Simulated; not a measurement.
# F8V2, a composed functional +U: a self-consistent calculation at fixed positions

Program: an electronic-structure code (development build), plane waves with its own PAW datasets. The cell matches entry 1539645 of the Crystallography Open Database, at 1.039 times its volume per atom.

## Input

Lengths are in Å, energies in eV and positions fractional. Keys for the starting density, mixing and convergence are left out.

```yaml
crystal:
  lattice:
    - [5.45008657, 0.0, 0.0]
    - [0.0, 5.23637755, 0.0]
    - [2.72550919, 0.0, 4.67162866]
  atoms:
    - { symbol: F, position: [0.6614, 0.4142, 0.6905] }
    - { symbol: F, position: [0.8386, 0.9142, 0.8095] }
    - { symbol: F, position: [0.3386, 0.5858, 0.3095] }
    - { symbol: F, position: [0.1614, 0.0858, 0.1905] }
    - { symbol: V, position: [0.0, 0.0, 0.0] }
    - { symbol: V, position: [0.5, 0.5, 0.5] }
    - { symbol: F, position: [0.1693, 0.2976, 0.7562] }
    - { symbol: F, position: [0.3307, 0.7976, 0.7438] }
    - { symbol: F, position: [0.8307, 0.7024, 0.2438] }
    - { symbol: F, position: [0.6693, 0.2024, 0.2562] }
kpoints:
  mp_grid: { grid: [4, 4, 4], shift: [0.0, 0.0, 0.0] }
magnetization:
  spin_polarized: false
scf:
  occupations: { method: tetrahedron }
  lower_state_search: "off"
hamiltonian:
  pseudopotentials: { kind: paw }
  xc: { exchange: { rpw86: 0.25, b88: 0.75 }, correlation: pbesol }
  hubbard:
    projectors: all-electron-ortho-atomic
    sites: [{ species: V, l: d, u_eff: 1.11 }]
basis:
  ecutwfc: 420
```

## Result

- Free energy: -12357.3816 eV per cell, -1235.7382 eV per atom (its zero depends on the PAW datasets)
- Valence electrons: 82
- k-points at the start of the run: 30
- Spin: not polarised

Electrons near each atom are the smooth valence density's integral over a sphere (radii in Å: F 0.96, V 1.40). The spheres may overlap, only waves up to 11 Å⁻¹ are summed, and the values aren't ionic charges.

| Atom | Electrons |
|---|---|
| F 1 | 6.71 |
| F 2 | 6.71 |
| F 3 | 6.71 |
| F 4 | 6.71 |
| V 5 | 13.88 |
| V 6 | 13.88 |
| F 7 | 6.73 |
| F 8 | 6.73 |
| F 9 | 6.73 |
| F 10 | 6.73 |

Eigenvalues of the Hubbard occupation matrices (for one spin):

- V 5 3d: 0.21 0.22 0.22 0.31 0.58
- V 6 3d: 0.21 0.22 0.22 0.31 0.58

Long-wave Fourier components of the smooth valence density, as its integral over the cell times exp(-iG·r), in electrons:

| h k l | d, Å | Re | Im |
|---|---|---|---|
| 1 0 1 | 4.708 | 27.8 | 0.00 |
| 1 1 1 | 3.501 | 0.46 | 0.00 |
| 1 -1 1 | 3.501 | -0.46 | 0.00 |
| 1 1 0 | 3.501 | 25.0 | 0.00 |
| 1 -1 0 | 3.501 | 25.0 | 0.00 |
| 0 1 1 | 3.486 | 24.7 | 0.00 |
| 0 1 -1 | 3.486 | 24.7 | 0.00 |
| 1 0 -1 | 2.704 | 17.6 | 0.00 |
| 0 2 0 | 2.618 | 7.50 | 0.00 |
| 2 1 1 | 2.417 | -7.06 | 0.00 |
| 2 -1 1 | 2.417 | -7.06 | 0.00 |
| 1 1 2 | 2.403 | 0.33 | 0.00 |
| 1 -1 2 | 2.403 | 0.33 | 0.00 |
| 1 1 -1 | 2.402 | -7.62 | 0.00 |

This state isn't known to be the ground state.
